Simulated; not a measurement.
# Co8B2Pr2, r2SCAN: a self-consistent calculation at fixed positions

Program: an electronic-structure code (development build), plane waves with its own PAW datasets. The cell is strained, with displaced atoms. It was generated, and needn't be a real material.

## Input

Lengths are in Å, energies in eV and positions fractional. Keys for the starting density, mixing and convergence are left out.

```yaml
crystal:
  lattice:
    - [5.246314, 0.018035, 0.019715]
    - [-2.607538, 4.57012, -0.022693]
    - [0.026533, -0.019946, 7.043086]
  atoms:
    - { symbol: Co, position: [0.313521, 0.658365, 0.992354] }
    - { symbol: Co, position: [0.615715, 0.338975, 0.013225] }
    - { symbol: B, position: [0.335859, 0.664079, 0.474161] }
    - { symbol: B, position: [0.679777, 0.340934, 0.475169] }
    - { symbol: Co, position: [0.515009, 0.007146, 0.291661] }
    - { symbol: Co, position: [0.4919, 0.498889, 0.285405] }
    - { symbol: Co, position: [0.009296, 0.487988, 0.27807] }
    - { symbol: Co, position: [0.026481, 0.535888, 0.707382] }
    - { symbol: Co, position: [0.496794, 0.503226, 0.704185] }
    - { symbol: Co, position: [0.497937, 0.991553, 0.729856] }
    - { symbol: Pr, position: [0.057746, 0.007572, 0.961182] }
    - { symbol: Pr, position: [0.967127, 0.988844, 0.518555] }
kpoints:
  mp_grid: { grid: [4, 4, 3], shift: [0.5, 0.0, 0.0] }
magnetization:
  spin_polarized: false
scf:
  occupations: { method: fermi_dirac }
  lower_state_search: standard
hamiltonian:
  pseudopotentials: { kind: paw }
  xc: r2scan
basis:
  ecutwfc: 500
```

## Result

- Free energy: -55258.7312 eV per cell, -4604.8943 eV per atom (its zero depends on the PAW datasets)
- Energy extrapolated to zero smearing: -55258.2953 eV per cell
- Valence electrons: 168
- k-points at the start of the run: 24
- Spin: not polarised

Electrons near each atom are the smooth valence density's integral over a sphere (radii in Å: Co 1.39, B 1.15, Pr 1.40). The spheres may overlap, only waves up to 11 Å⁻¹ are summed, and the values aren't ionic charges.

| Atom | Electrons |
|---|---|
| Co 1 | 16.71 |
| Co 2 | 16.70 |
| B 3 | 3.01 |
| B 4 | 2.88 |
| Co 5 | 16.98 |
| Co 6 | 17.07 |
| Co 7 | 16.95 |
| Co 8 | 16.82 |
| Co 9 | 16.85 |
| Co 10 | 16.80 |
| Pr 11 | 10.47 |
| Pr 12 | 10.49 |

Long-wave Fourier components of the smooth valence density, as its integral over the cell times exp(-iG·r), in electrons:

| h k l | d, Å | Re | Im |
|---|---|---|---|
| 0 0 1 | 7.043 | 5.26 | 2.35 |
| 0 1 0 | 4.579 | -30.1 | 2.62 |
| 1 0 0 | 4.566 | -32.0 | -8.20 |
| 1 -1 0 | 4.539 | -25.5 | -0.12 |
| 0 1 -1 | 3.849 | 1.83 | -6.10 |
| 1 0 1 | 3.838 | -3.97 | -4.40 |
| 1 -1 1 | 3.831 | -2.77 | -3.92 |
| 0 1 1 | 3.829 | -12.8 | 2.77 |
| 1 0 -1 | 3.825 | -12.7 | -9.97 |
| 1 -1 -1 | 3.799 | -5.94 | -8.45 |
| 0 0 2 | 3.521 | -30.1 | 1.47 |
| 0 1 -2 | 2.799 | 15.7 | -9.13 |
| 1 -1 2 | 2.795 | 18.7 | -7.36 |
| 1 0 2 | 2.793 | 18.0 | -3.26 |

This state isn't known to be the ground state.
